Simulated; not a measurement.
# La2Al2H6, r2SCAN: a self-consistent calculation at fixed positions

Program: an electronic-structure code (development build), plane waves with its own PAW datasets. The cell is a known structure type with other elements put in, then strained and with its atoms displaced. It was generated, and needn't be a real material.

## Input

Lengths are in Å, energies in eV and positions fractional. Keys for the starting density, mixing and convergence are left out.

```yaml
crystal:
  lattice:
    - [2.717016, 1.551943, 4.469101]
    - [-2.737332, 1.611637, 4.460435]
    - [0.041539, -3.169982, 4.467029]
  atoms:
    - { symbol: La, position: [0.251042, 0.263478, 0.243368] }
    - { symbol: La, position: [0.754091, 0.765479, 0.769649] }
    - { symbol: Al, position: [0.991975, 0.008258, 0.008388] }
    - { symbol: Al, position: [0.492153, 0.502783, 0.490228] }
    - { symbol: H, position: [0.757627, 0.722468, 0.247984] }
    - { symbol: H, position: [0.259756, 0.747925, 0.747227] }
    - { symbol: H, position: [0.736312, 0.244439, 0.771311] }
    - { symbol: H, position: [0.236464, 0.262008, 0.748362] }
    - { symbol: H, position: [0.72824, 0.262133, 0.254905] }
    - { symbol: H, position: [0.241906, 0.720029, 0.288374] }
kpoints:
  mp_grid: { grid: [4, 4, 4], shift: [0.0, 0.5, 0.0] }
magnetization:
  spin_polarized: false
scf:
  occupations: { method: fermi_dirac }
  lower_state_search: "off"
hamiltonian:
  pseudopotentials: { kind: paw }
  xc: r2scan
total_charge: -1
basis:
  ecutwfc: 500
```

## Result

- Free energy: -13696.0457 eV per cell, -1369.6046 eV per atom (its zero depends on the PAW datasets)
- Energy extrapolated to zero smearing: -13695.9834 eV per cell
- Valence electrons: 35
- k-points at the start of the run: 32
- Spin: not polarised

Electrons near each atom are the smooth valence density's integral over a sphere (radii in Å: La 1.40, Al 1.40, H 0.66). The spheres may overlap, only waves up to 11 Å⁻¹ are summed, and the values aren't ionic charges.

| Atom | Electrons |
|---|---|
| La 1 | 8.41 |
| La 2 | 8.41 |
| Al 3 | 2.36 |
| Al 4 | 2.51 |
| H 5 | 0.66 |
| H 6 | 0.65 |
| H 7 | 0.65 |
| H 8 | 0.66 |
| H 9 | 0.67 |
| H 10 | 0.67 |

Long-wave Fourier components of the smooth valence density, as its integral over the cell times exp(-iG·r), in electrons:

| h k l | d, Å | Re | Im |
|---|---|---|---|
| 0 1 0 | 4.493 | -0.34 | -0.08 |
| 0 0 1 | 4.479 | 1.02 | -0.21 |
| 1 1 1 | 4.465 | -1.37 | -0.04 |
| 1 0 0 | 4.426 | 0.05 | 0.00 |
| 1 0 1 | 3.894 | -7.66 | 1.10 |
| 1 1 0 | 3.873 | -7.63 | 1.54 |
| 0 1 1 | 3.836 | -7.45 | 1.51 |
| 0 1 -1 | 2.765 | 6.26 | -0.86 |
| 1 1 2 | 2.739 | 5.82 | -0.84 |
| 1 2 1 | 2.738 | 5.82 | -1.59 |
| 2 1 1 | 2.728 | 5.80 | -1.21 |
| 1 -1 0 | 2.727 | 5.94 | 0.48 |
| 1 0 -1 | 2.713 | 5.81 | 0.46 |
| 1 0 2 | 2.353 | -0.68 | 0.02 |

This state isn't known to be the ground state.
